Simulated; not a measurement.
# O6La2Co2, r2SCAN: a self-consistent calculation at fixed positions

Program: an electronic-structure code (development build), plane waves with its own PAW datasets. The cell matches entry 1533633 of the Crystallography Open Database, at 0.969 times its volume per atom.

## Input

Lengths are in Å, energies in eV and positions fractional. Keys for the starting density, mixing and convergence are left out.

```yaml
crystal:
  lattice:
    - [-2.72192237, 2.68721165, 3.77508809]
    - [2.58274306, -2.68721165, 3.77508809]
    - [2.72192237, 2.68721165, -3.77508809]
  atoms:
    - { symbol: O, position: [0.6932, 0.25, 0.9432] }
    - { symbol: O, position: [0.3068, 0.75, 0.0568] }
    - { symbol: La, position: [0.25019, 0.25, 0.50019] }
    - { symbol: La, position: [0.74981, 0.75, 0.49981] }
    - { symbol: O, position: [0.2625, 0.2534, 0.0573] }
    - { symbol: O, position: [0.8039, 0.2466, 0.5091] }
    - { symbol: O, position: [0.7375, 0.7466, 0.9427] }
    - { symbol: O, position: [0.1961, 0.7534, 0.4909] }
    - { symbol: Co, position: [0.5, 0.0, 0.0], spin: 3.0 }
    - { symbol: Co, position: [0.0, 0.5, 0.0], spin: 3.0 }
kpoints:
  mp_grid: { grid: [4, 4, 5], shift: [0.0, 0.0, 0.0] }
magnetization:
  spin_polarized: true
scf:
  occupations: { method: tetrahedron }
hamiltonian:
  pseudopotentials: { kind: paw }
  xc: r2scan
basis:
  ecutwfc: 500
```

## Result

- Free energy: -26213.8196 eV per cell, -2621.3820 eV per atom (its zero depends on the PAW datasets)
- Valence electrons: 92
- k-points at the start of the run: 42
- Spin: collinear
- Total spin moment of the cell: about 0.0 μB

Electrons near each atom are the smooth valence density's integral over a sphere (radii in Å: O 0.95, La 1.40, Co 1.39). The spheres may overlap, only waves up to 11 Å⁻¹ are summed, and the values aren't ionic charges. The spin moments are the program's own, from other spheres that don't overlap.

| Atom | Electrons | Spin moment, μB |
|---|---|---|
| O 1 | 5.78 | 0.00 |
| O 2 | 5.78 | 0.00 |
| La 3 | 8.26 | 0.00 |
| La 4 | 8.26 | 0.00 |
| O 5 | 5.79 | 0.02 |
| O 6 | 5.78 | 0.00 |
| O 7 | 5.79 | 0.02 |
| O 8 | 5.78 | 0.00 |
| Co 9 | 17.90 | -0.02 |
| Co 10 | 17.90 | -0.03 |

Long-wave Fourier components of the smooth valence density, as the integral over the cell of the density times exp(-iG·r), in electrons:

| h k l | d, Å | Re | Im |
|---|---|---|---|
| 1 0 0 | 4.378 | -1.04 | 0.00 |
| 0 1 -1 | 4.378 | -1.04 | 0.00 |
| 1 1 -1 | 3.775 | -25.7 | 0.00 |
| 0 0 1 | 3.775 | 25.1 | 0.00 |
| 1 -1 0 | 3.775 | -25.0 | 0.00 |
| 1 -1 1 | 2.687 | -21.0 | 0.00 |
| 1 1 -2 | 2.687 | -20.7 | 0.00 |
| 2 0 -1 | 2.687 | 20.7 | 0.00 |
| 0 2 -1 | 2.652 | 22.2 | 0.00 |
| 1 1 0 | 2.652 | -22.2 | 0.00 |
| 1 -1 -1 | 2.652 | -22.1 | 0.00 |
| 0 1 -2 | 2.290 | 0.93 | 0.00 |
| 2 -1 0 | 2.290 | -0.93 | 0.00 |
| 1 0 1 | 2.279 | -10.6 | 0.00 |

This state isn't known to be the ground state.
